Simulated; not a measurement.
# Rh2Be2Ca2, a composed functional: a self-consistent calculation at fixed positions

Program: an electronic-structure code (development build), plane waves with its own PAW datasets. The cell is a known structure type with other elements put in, at an estimated volume. It was generated, and needn't be a real material.

## Input

Lengths are in Å, energies in eV and positions fractional. Keys for the starting density, mixing and convergence are left out.

```yaml
crystal:
  lattice:
    - [3.94271749, 0.0, 0.0]
    - [-1.97135824, 3.41449386, 0.0]
    - [0.0, 0.0, 8.86730744]
  atoms:
    - { symbol: Rh, position: [0.3333, 0.6667, 0.25] }
    - { symbol: Rh, position: [0.6666, 0.3333, 0.75] }
    - { symbol: Be, position: [0.3333, 0.6667, 0.75] }
    - { symbol: Be, position: [0.6666, 0.3333, 0.25] }
    - { symbol: Ca, position: [0.0, 0.0, 0.0] }
    - { symbol: Ca, position: [0.0, 0.0, 0.5] }
kpoints:
  mp_grid: { grid: [5, 5, 2], shift: [0.0, 0.0, 0.5] }
magnetization:
  spin_polarized: false
scf:
  occupations: { method: fermi_dirac }
  lower_state_search: "off"
hamiltonian:
  pseudopotentials: { kind: paw }
  xc:
    exchange: { pbe: { weight: 1.0, kappa: 0.719, mu: 0.1464 } }
    correlation: { pbe: { weight: 1.0, beta: 0.0832 } }
basis:
  ecutwfc: 420
```

## Result

- Free energy: -16454.5675 eV per cell, -2742.4279 eV per atom (its zero depends on the PAW datasets)
- Energy extrapolated to zero smearing: -16454.5295 eV per cell
- Valence electrons: 58
- k-points at the start of the run: 9
- Spin: not polarised

Electrons near each atom are the smooth valence density's integral over a sphere (radii in Å: Rh 1.40, Be 1.31, Ca 1.40). The spheres may overlap, only waves up to 11 Å⁻¹ are summed, and the values aren't ionic charges.

| Atom | Electrons |
|---|---|
| Rh 1 | 16.23 |
| Rh 2 | 16.23 |
| Be 3 | 2.02 |
| Be 4 | 2.02 |
| Ca 5 | 8.41 |
| Ca 6 | 8.41 |

Long-wave Fourier components of the smooth valence density, as its integral over the cell times exp(-iG·r), in electrons:

| h k l | d, Å | Re | Im |
|---|---|---|---|
| 0 0 2 | 4.434 | -15.1 | 0.00 |
| 0 1 0 | 3.414 | -0.18 | 0.00 |
| 1 0 0 | 3.414 | -0.19 | 0.00 |
| 1 -1 0 | 3.414 | -0.19 | 0.00 |
| 0 1 1 | 3.186 | 18.4 | 0.00 |
| 0 1 -1 | 3.186 | -18.4 | 0.00 |
| 1 0 1 | 3.186 | -18.4 | -0.01 |
| 1 0 -1 | 3.186 | 18.4 | 0.01 |
| 1 -1 1 | 3.186 | 18.4 | 0.01 |
| 1 -1 -1 | 3.186 | -18.4 | -0.01 |
| 0 1 2 | 2.705 | 20.3 | 0.00 |
| 0 1 -2 | 2.705 | 20.3 | 0.00 |
| 1 0 2 | 2.705 | 20.3 | 0.00 |
| 1 0 -2 | 2.705 | 20.3 | 0.00 |

This state isn't known to be the ground state.
